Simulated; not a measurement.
# Yb3Ge6Al6, PBE: a self-consistent calculation at fixed positions

Program: an electronic-structure code (development build), plane waves with its own PAW datasets. The cell is a slab in vacuum. It was generated, and needn't be a real material.

## Input

Lengths are in Å, energies in eV and positions fractional. Keys for the starting density, mixing and convergence are left out.

```yaml
crystal:
  lattice:
    - [4.040657, 0.0, 0.0]
    - [1.809245, 7.689255, 0.0]
    - [0.0, 0.0, 17.422347]
  atoms:
    - { symbol: Yb, position: [0.779401, 0.899321, 0.106495] }
    - { symbol: Yb, position: [0.443687, 0.677107, 0.268461] }
    - { symbol: Yb, position: [0.059658, 0.430048, 0.436609] }
    - { symbol: Ge, position: [0.189357, 0.169974, 0.079366] }
    - { symbol: Ge, position: [0.751879, 0.946514, 0.25234] }
    - { symbol: Ge, position: [0.351631, 0.745714, 0.419846] }
    - { symbol: Ge, position: [0.522752, 0.611937, 0.108691] }
    - { symbol: Ge, position: [0.07406, 0.393109, 0.284545] }
    - { symbol: Ge, position: [0.658198, 0.203019, 0.435055] }
    - { symbol: Al, position: [0.030397, 0.441192, 0.143069] }
    - { symbol: Al, position: [0.642043, 0.238532, 0.317675] }
    - { symbol: Al, position: [0.240887, 0.035179, 0.493043] }
    - { symbol: Al, position: [0.61584, 0.33183, 0.024447] }
    - { symbol: Al, position: [0.166483, 0.110645, 0.205611] }
    - { symbol: Al, position: [0.834899, 0.871544, 0.385803] }
kpoints:
  mp_grid: { grid: [5, 3, 1], shift: [0.0, 0.5, 0.0] }
magnetization:
  spin_polarized: false
scf:
  occupations: { method: fermi_dirac }
  lower_state_search: "off"
hamiltonian:
  pseudopotentials: { kind: paw }
  xc: pbe
basis:
  ecutwfc: 420
```

## Result

- Free energy: -70378.3979 eV per cell, -4691.8932 eV per atom (its zero depends on the PAW datasets)
- Energy extrapolated to zero smearing: -70378.2131 eV per cell
- Valence electrons: 174
- k-points at the start of the run: 8
- Spin: not polarised

Electrons near each atom are the smooth valence density's integral over a sphere (radii in Å: Yb 1.40, Ge 1.40, Al 1.40). The spheres may overlap, only waves up to 11 Å⁻¹ are summed, and the values aren't ionic charges.

| Atom | Electrons |
|---|---|
| Yb 1 | 22.19 |
| Yb 2 | 22.17 |
| Yb 3 | 22.20 |
| Ge 4 | 13.35 |
| Ge 5 | 13.45 |
| Ge 6 | 13.31 |
| Ge 7 | 13.21 |
| Ge 8 | 13.39 |
| Ge 9 | 13.49 |
| Al 10 | 2.40 |
| Al 11 | 2.71 |
| Al 12 | 1.97 |
| Al 13 | 1.96 |
| Al 14 | 2.44 |
| Al 15 | 2.48 |

Long-wave Fourier components of the smooth valence density, as its integral over the cell times exp(-iG·r), in electrons:

| h k l | d, Å | Re | Im |
|---|---|---|---|
| 0 0 1 | 17.422 | -11.9 | -112 |
| 0 0 2 | 8.711 | 0.57 | 2.18 |
| 0 1 0 | 7.689 | -7.62 | 11.9 |
| 0 1 1 | 7.035 | 43.0 | 17.1 |
| 0 1 -1 | 7.035 | 6.34 | 7.28 |
| 0 0 3 | 5.807 | -11.7 | -46.3 |
| 0 1 2 | 5.765 | 13.1 | -51.0 |
| 0 1 -2 | 5.765 | -12.0 | 2.64 |
| 0 1 3 | 4.634 | -19.5 | -3.87 |
| 0 1 -3 | 4.634 | 7.44 | 0.44 |
| 0 0 4 | 4.356 | -2.46 | -0.18 |
| 1 0 0 | 3.933 | -5.60 | 3.11 |
| 1 1 0 | 3.881 | -10.8 | -4.05 |
| 0 2 0 | 3.845 | -6.97 | 8.93 |

This state isn't known to be the ground state.
